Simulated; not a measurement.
# PrPd3, PBE: a self-consistent calculation at fixed positions

Program: an electronic-structure code (development build), plane waves with its own PAW datasets. The cell matches entry 1523654 of the Crystallography Open Database, at 1.044 times its volume per atom.

## Input

Lengths are in Å, energies in eV and positions fractional. Keys for the starting density, mixing and convergence are left out.

```yaml
crystal:
  lattice:
    - [4.19783153, 0.0, 0.0]
    - [0.0, 4.19783153, 0.0]
    - [0.0, 0.0, 4.19783153]
  atoms:
    - { symbol: Pr, position: [0.0, 0.0, 0.0], spin: 2.0 }
    - { symbol: Pd, position: [0.0, 0.5, 0.5], spin: 1.0 }
    - { symbol: Pd, position: [0.5, 0.0, 0.5], spin: 1.0 }
    - { symbol: Pd, position: [0.5, 0.5, 0.0], spin: 1.0 }
kpoints:
  mp_grid: { grid: [4, 4, 4], shift: [0.5, 0.5, 0.5] }
magnetization:
  spin_polarized: true
scf:
  occupations: { method: cold, width: 0.04 }
hamiltonian:
  pseudopotentials: { kind: paw }
  xc: pbe
basis:
  ecutwfc: 420
```

## Result

- Free energy: -27856.1742 eV per cell, -6964.0435 eV per atom (its zero depends on the PAW datasets)
- Energy extrapolated to zero smearing: -27856.1754 eV per cell
- Valence electrons: 67
- k-points at the start of the run: 32 (the crystal's symmetry wasn't imposed)
- Spin: collinear
- Total spin moment of the cell: about 1.5 μB

Electrons near each atom are the smooth valence density's integral over a sphere (radii in Å: Pr 1.40, Pd 1.40). The spheres may overlap, only waves up to 11 Å⁻¹ are summed, and the values aren't ionic charges. The spin moments are the program's own, from other spheres that don't overlap.

| Atom | Electrons | Spin moment, μB |
|---|---|---|
| Pr 1 | 10.55 | 1.71 |
| Pd 2 | 17.26 | -0.07 |
| Pd 3 | 17.26 | -0.07 |
| Pd 4 | 17.26 | -0.07 |

Long-wave Fourier components of the smooth valence density, as its integral over the cell times exp(-iG·r), in electrons:

| h k l | d, Å | Re | Im |
|---|---|---|---|
| 0 0 1 | 4.198 | -6.17 | 0.00 |
| 0 1 0 | 4.198 | -6.17 | 0.00 |
| 1 0 0 | 4.198 | -6.18 | 0.00 |
| 0 1 1 | 2.968 | -6.05 | 0.00 |
| 0 1 -1 | 2.968 | -6.05 | 0.00 |
| 1 0 1 | 2.968 | -6.06 | 0.00 |
| 1 0 -1 | 2.968 | -6.06 | 0.00 |
| 1 1 0 | 2.968 | -6.06 | 0.00 |
| 1 -1 0 | 2.968 | -6.06 | 0.00 |
| 1 1 1 | 2.424 | 32.3 | 0.00 |
| 1 1 -1 | 2.424 | 32.3 | 0.00 |
| 1 -1 1 | 2.424 | 32.3 | 0.00 |
| 1 -1 -1 | 2.424 | 32.3 | 0.00 |
| 0 0 2 | 2.099 | 26.5 | 0.00 |

This state isn't known to be the ground state. An open f shell has many self-consistent states, and a run often ends in a higher one.
